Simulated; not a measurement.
# La3Os2N10, LDA: a self-consistent calculation at fixed positions

Program: an electronic-structure code (development build), plane waves with its own PAW datasets. The cell is a known structure type with other elements put in, then strained and with its atoms displaced. It was generated, and needn't be a real material.

## Input

Lengths are in Å, energies in eV and positions fractional. Keys for the starting density, mixing and convergence are left out.

```yaml
crystal:
  lattice:
    - [4.052369, 4.044392, -0.020509]
    - [3.92783, -3.920666, -0.055554]
    - [3.114243, 0.019738, -6.438297]
  atoms:
    - { symbol: La, position: [0.500467, 0.50678, 0.021373] }
    - { symbol: La, position: [0.230594, 0.73959, 0.53453] }
    - { symbol: La, position: [0.746056, 0.273592, 0.486617] }
    - { symbol: Os, position: [0.116293, 0.113379, 0.83405] }
    - { symbol: Os, position: [0.838861, 0.859333, 0.193381] }
    - { symbol: "N", position: [0.852073, 0.831222, 0.886608] }
    - { symbol: "N", position: [0.145202, 0.177624, 0.079277] }
    - { symbol: "N", position: [0.354365, 0.916594, 0.788454] }
    - { symbol: "N", position: [0.102094, 0.629717, 0.207153] }
    - { symbol: "N", position: [0.635772, 0.061168, 0.255801] }
    - { symbol: "N", position: [0.913467, 0.346928, 0.804522] }
    - { symbol: "N", position: [0.40681, 0.408439, 0.73307] }
    - { symbol: "N", position: [0.586487, 0.612077, 0.296039] }
    - { symbol: "N", position: [0.177219, 0.196467, 0.518919] }
    - { symbol: "N", position: [0.811089, 0.831538, 0.470864] }
kpoints:
  mp_grid: { grid: [4, 4, 3], shift: [0.0, 0.5, 0.0] }
magnetization:
  spin_polarized: false
scf:
  occupations: { method: fermi_dirac }
  lower_state_search: "off"
hamiltonian:
  pseudopotentials: { kind: paw }
  xc: lda
basis:
  ecutwfc: 420
```

## Result

- Free energy: -44197.6183 eV per cell, -2946.5079 eV per atom (its zero depends on the PAW datasets)
- Energy extrapolated to zero smearing: -44197.4087 eV per cell
- Valence electrons: 115
- k-points at the start of the run: 24
- Spin: not polarised

Electrons near each atom are the smooth valence density's integral over a sphere (radii in Å: La 1.40, Os 1.40, N 1.02). The spheres may overlap, only waves up to 11 Å⁻¹ are summed, and the values aren't ionic charges.

| Atom | Electrons |
|---|---|
| La 1 | 8.26 |
| La 2 | 8.29 |
| La 3 | 8.33 |
| Os 4 | 16.43 |
| Os 5 | 16.52 |
| N 6 | 4.68 |
| N 7 | 4.67 |
| N 8 | 4.93 |
| N 9 | 4.68 |
| N 10 | 5.14 |
| N 11 | 4.93 |
| N 12 | 4.70 |
| N 13 | 5.07 |
| N 14 | 4.60 |
| N 15 | 4.74 |

Long-wave Fourier components of the smooth valence density, as its integral over the cell times exp(-iG·r), in electrons:

| h k l | d, Å | Re | Im |
|---|---|---|---|
| 0 0 1 | 6.408 | 3.66 | -0.55 |
| 1 0 0 | 5.405 | 12.8 | 1.89 |
| 0 1 0 | 5.237 | 11.6 | 2.14 |
| 1 0 1 | 5.029 | 26.3 | 1.32 |
| 0 1 1 | 4.934 | 20.7 | 0.87 |
| 1 -1 0 | 3.981 | 25.3 | 3.32 |
| 1 1 1 | 3.957 | 19.2 | 1.98 |
| 1 0 -1 | 3.590 | -15.5 | -5.11 |
| 1 1 0 | 3.574 | 5.68 | -0.35 |
| 0 1 -1 | 3.523 | -13.2 | -2.05 |
| 1 -1 -1 | 3.396 | 13.6 | 1.91 |
| 1 -1 1 | 3.368 | 20.6 | -0.23 |
| 1 0 2 | 3.269 | -3.61 | -0.67 |
| 0 1 2 | 3.255 | -0.41 | 0.47 |

This state isn't known to be the ground state.
